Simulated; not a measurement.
# MoS2Na, BLYP: a self-consistent calculation at fixed positions

Program: an electronic-structure code (development build), plane waves with its own PAW datasets. The cell is a known structure type with other elements put in, then strained and with its atoms displaced. It was generated, and needn't be a real material.

## Input

Lengths are in Å, energies in eV and positions fractional. Keys for the starting density, mixing and convergence are left out.

```yaml
crystal:
  lattice:
    - [1.724269, 2.965457, 0.028612]
    - [-1.607895, 2.898269, 0.022248]
    - [-0.025464, -1.893082, 6.619339]
  atoms:
    - { symbol: Mo, position: [0.958397, 0.967613, 0.973265] }
    - { symbol: S, position: [0.584719, 0.631964, 0.859255] }
    - { symbol: Na, position: [0.798166, 0.899785, 0.483399] }
    - { symbol: S, position: [0.405794, 0.450162, 0.193619] }
kpoints:
  mp_grid: { grid: [6, 6, 3], shift: [0.5, 0.5, 0.5] }
magnetization:
  spin_polarized: false
scf:
  occupations: { method: fermi_dirac }
  lower_state_search: "off"
hamiltonian:
  pseudopotentials: { kind: paw }
  xc: blyp
basis:
  ecutwfc: 420
```

## Result

- Free energy: -8270.5691 eV per cell, -2067.6423 eV per atom (its zero depends on the PAW datasets)
- Energy extrapolated to zero smearing: -8270.5371 eV per cell
- Valence electrons: 35
- k-points at the start of the run: 54
- Spin: not polarised

Electrons near each atom are the smooth valence density's integral over a sphere (radii in Å: Mo 1.40, S 1.32, Na 1.40). The spheres may overlap, only waves up to 11 Å⁻¹ are summed, and the values aren't ionic charges.

| Atom | Electrons |
|---|---|
| Mo 1 | 13.98 |
| S 2 | 6.54 |
| Na 3 | 8.36 |
| S 4 | 5.73 |

Long-wave Fourier components of the smooth valence density, as its integral over the cell times exp(-iG·r), in electrons:

| h k l | d, Å | Re | Im |
|---|---|---|---|
| 0 0 1 | 6.636 | 8.90 | 0.32 |
| 0 0 2 | 3.318 | 11.7 | 5.41 |
| 1 0 0 | 2.920 | 4.94 | 8.20 |
| 1 1 -1 | 2.891 | 5.74 | -4.02 |
| 1 1 0 | 2.824 | 6.50 | 9.04 |
| 0 1 0 | 2.820 | 8.50 | 6.43 |
| 1 0 -1 | 2.816 | 4.97 | -5.28 |
| 0 1 -1 | 2.733 | 1.81 | -3.01 |
| 1 0 1 | 2.549 | 1.27 | -2.81 |
| 1 1 -2 | 2.505 | 1.86 | 6.51 |
| 0 1 1 | 2.477 | -1.64 | -0.40 |
| 1 1 1 | 2.380 | 10.2 | -3.20 |
| 1 0 -2 | 2.355 | 11.2 | 5.80 |
| 0 1 -2 | 2.309 | 13.5 | 1.94 |

This state isn't known to be the ground state.
